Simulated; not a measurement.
# Ba2ZnC2, r2SCAN with spin-orbit coupling: a self-consistent calculation at fixed positions

Program: an electronic-structure code (development build), plane waves with its own PAW datasets. The cell is a known structure type with other elements put in, at an estimated volume. It was generated, and needn't be a real material.

## Input

Lengths are in Å, energies in eV and positions fractional. Keys for the starting density, mixing and convergence are left out.

```yaml
crystal:
  lattice:
    - [0.0, 4.19669, 0.0]
    - [4.19669, 0.0, 0.0]
    - [2.098345, 2.098345, -6.597758]
  atoms:
    - { symbol: Ba, position: [0.3443, 0.3443, 0.3114] }
    - { symbol: Ba, position: [0.6557, 0.6557, 0.6886] }
    - { symbol: Zn, position: [0.0, 0.0, 0.0] }
    - { symbol: C, position: [0.1411, 0.1411, 0.7178] }
    - { symbol: C, position: [0.8589, 0.8589, 0.2822] }
kpoints:
  mp_grid: { grid: [5, 5, 3], shift: [0.5, 0.5, 0.5] }
magnetization:
  noncollinear: true
  spin_orbit: true
scf:
  occupations: { method: methfessel_paxton, width: 0.1228 }
hamiltonian:
  pseudopotentials: { kind: paw_fr }
  xc: r2scan
basis:
  ecutwfc: 500
```

## Result

- Free energy: -15725.7365 eV per cell, -3145.1473 eV per atom (its zero depends on the PAW datasets)
- Energy extrapolated to zero smearing: -15725.7344 eV per cell
- Valence electrons: 40
- k-points at the start of the run: 24
- Spin: spinor wavefunctions, with every site's spin moment under 0.01 μB

Electrons near each atom are the smooth valence density's integral over a sphere (radii in Å: Ba 1.40, Zn 1.40, C 1.06). The spheres may overlap, only waves up to 11 Å⁻¹ are summed, and the values aren't ionic charges.

| Atom | Electrons |
|---|---|
| Ba 1 | 7.42 |
| Ba 2 | 7.42 |
| Zn 3 | 11.98 |
| C 4 | 3.57 |
| C 5 | 3.57 |

Long-wave Fourier components of the smooth valence density, as its integral over the cell times exp(-iG·r), in electrons:

| h k l | d, Å | Re | Im |
|---|---|---|---|
| 0 0 1 | 6.598 | 3.65 | 0.00 |
| 0 1 0 | 3.999 | 7.80 | 0.00 |
| 0 1 1 | 3.999 | 7.80 | 0.00 |
| 1 0 0 | 3.999 | 7.80 | 0.00 |
| 1 0 1 | 3.999 | 7.80 | 0.00 |
| 0 0 2 | 3.299 | -2.03 | 0.00 |
| 0 1 2 | 3.036 | 11.0 | 0.00 |
| 0 1 -1 | 3.036 | 11.0 | 0.00 |
| 1 0 2 | 3.036 | 11.0 | 0.00 |
| 1 0 -1 | 3.036 | 11.0 | 0.00 |
| 1 1 1 | 2.967 | 19.9 | 0.00 |
| 1 -1 0 | 2.967 | 19.9 | 0.00 |
| 1 1 0 | 2.706 | 4.85 | 0.00 |
| 1 1 2 | 2.706 | 4.85 | 0.00 |

A later search on this cell and these settings reached a state 6.6 meV per atom lower, so the state above isn't the ground state.
